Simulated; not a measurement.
# PdN2Be2, PBE: a self-consistent calculation at fixed positions

Program: an electronic-structure code (development build), plane waves with its own PAW datasets. The cell is a known structure type with other elements put in, then strained and with its atoms displaced. It was generated, and needn't be a real material.

## Input

Lengths are in Å, energies in eV and positions fractional. Keys for the starting density, mixing and convergence are left out.

```yaml
crystal:
  lattice:
    - [1.413921, 2.543663, 0.000507]
    - [-1.485475, 2.584975, 0.006056]
    - [-0.009553, 0.006523, 5.289027]
  atoms:
    - { symbol: Pd, position: [0.136225, 0.874019, 0.008518] }
    - { symbol: "N", position: [0.338641, 0.332368, 0.275353] }
    - { symbol: "N", position: [0.575999, 0.689063, 0.728055] }
    - { symbol: Be, position: [0.477477, 0.26771, 0.600051] }
    - { symbol: Be, position: [0.716087, 0.634241, 0.380738] }
kpoints:
  mp_grid: { grid: [7, 7, 4], shift: [0.5, 0.0, 0.5] }
magnetization:
  spin_polarized: false
scf:
  occupations: { method: fermi_dirac }
  lower_state_search: "off"
hamiltonian:
  pseudopotentials: { kind: paw }
  xc: pbe
basis:
  ecutwfc: 420
```

## Result

- Free energy: -7924.9037 eV per cell, -1584.9807 eV per atom (its zero depends on the PAW datasets)
- Energy extrapolated to zero smearing: -7924.8668 eV per cell
- Valence electrons: 32
- k-points at the start of the run: 98
- Spin: not polarised

Electrons near each atom are the smooth valence density's integral over a sphere (radii in Å: Pd 1.40, N 1.02, Be 1.31). The spheres may overlap, only waves up to 11 Å⁻¹ are summed, and the values aren't ionic charges.

| Atom | Electrons |
|---|---|
| Pd 1 | 17.90 |
| N 2 | 5.14 |
| N 3 | 5.15 |
| Be 4 | 3.80 |
| Be 5 | 3.57 |

Long-wave Fourier components of the smooth valence density, as its integral over the cell times exp(-iG·r), in electrons:

| h k l | d, Å | Re | Im |
|---|---|---|---|
| 0 0 1 | 5.289 | 12.0 | -0.92 |
| 0 0 2 | 2.644 | 4.68 | -0.97 |
| 1 1 0 | 2.563 | 8.13 | -0.94 |
| 0 1 0 | 2.554 | 4.16 | 7.24 |
| 1 0 0 | 2.493 | 1.89 | -8.26 |
| 1 1 1 | 2.309 | 13.8 | -0.01 |
| 1 1 -1 | 2.305 | 4.79 | -1.27 |
| 0 1 1 | 2.304 | 2.78 | 6.57 |
| 0 1 -1 | 2.296 | 10.8 | 6.38 |
| 1 0 -1 | 2.257 | 10.0 | -5.19 |
| 1 0 1 | 2.253 | 3.02 | -7.86 |
| 1 1 2 | 1.843 | 6.31 | -1.18 |
| 0 1 2 | 1.841 | 7.48 | 3.87 |
| 1 1 -2 | 1.838 | 8.53 | 0.81 |

This state isn't known to be the ground state.
